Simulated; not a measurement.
# PMnHf, r2SCAN: a self-consistent calculation at fixed positions

Program: an electronic-structure code (development build), plane waves with its own PAW datasets. The cell is a known structure type with other elements put in, at an estimated volume. It was generated, and needn't be a real material.

## Input

Lengths are in Å, energies in eV and positions fractional. Keys for the starting density, mixing and convergence are left out.

```yaml
crystal:
  lattice:
    - [1.92634249, 3.33652283, 0.0]
    - [-1.92634249, 3.33652283, 0.0]
    - [0.0, 0.0, 6.24704993]
  atoms:
    - { symbol: P, position: [0.3333, 0.3334, 0.226] }
    - { symbol: Mn, position: [0.3333, 0.3334, 0.631] }
    - { symbol: Hf, position: [0.0, 0.0, 0.0] }
kpoints:
  mp_grid: { grid: [5, 5, 3], shift: [0.0, 0.0, 0.0] }
magnetization:
  spin_polarized: false
scf:
  occupations: { method: fermi_dirac }
  lower_state_search: "off"
hamiltonian:
  pseudopotentials: { kind: paw }
  xc: r2scan
basis:
  ecutwfc: 500
```

## Result

- Free energy: -20392.6653 eV per cell, -6797.5551 eV per atom (its zero depends on the PAW datasets)
- Energy extrapolated to zero smearing: -20392.5693 eV per cell
- Valence electrons: 46
- k-points at the start of the run: 24
- Spin: not polarised

Electrons near each atom are the smooth valence density's integral over a sphere (radii in Å: P 1.39, Mn 1.40, Hf 1.40). The spheres may overlap, only waves up to 11 Å⁻¹ are summed, and the values aren't ionic charges.

| Atom | Electrons |
|---|---|
| P 1 | 4.58 |
| Mn 2 | 13.85 |
| Hf 3 | 23.72 |

Long-wave Fourier components of the smooth valence density, as the integral over the cell of the density times exp(-iG·r), in electrons:

| h k l | d, Å | Re | Im |
|---|---|---|---|
| 0 0 1 | 6.247 | 14.6 | 5.99 |
| 0 1 0 | 3.337 | 11.8 | -11.4 |
| 1 0 0 | 3.337 | 11.8 | -11.4 |
| 1 1 0 | 3.337 | 11.8 | 11.4 |
| 0 0 2 | 3.123 | 14.9 | -11.2 |
| 0 1 1 | 2.943 | 25.4 | 2.81 |
| 0 1 -1 | 2.943 | 15.4 | 8.62 |
| 1 0 1 | 2.943 | 25.4 | 2.82 |
| 1 0 -1 | 2.943 | 15.4 | 8.62 |
| 1 1 1 | 2.943 | 15.4 | -8.62 |
| 1 1 -1 | 2.943 | 25.4 | -2.82 |
| 0 1 2 | 2.280 | 7.07 | 5.40 |
| 0 1 -2 | 2.280 | 22.2 | -3.27 |
| 1 0 2 | 2.280 | 7.06 | 5.40 |

This state isn't known to be the ground state. Spin polarisation was switched off, and a magnetic state may lie much lower.
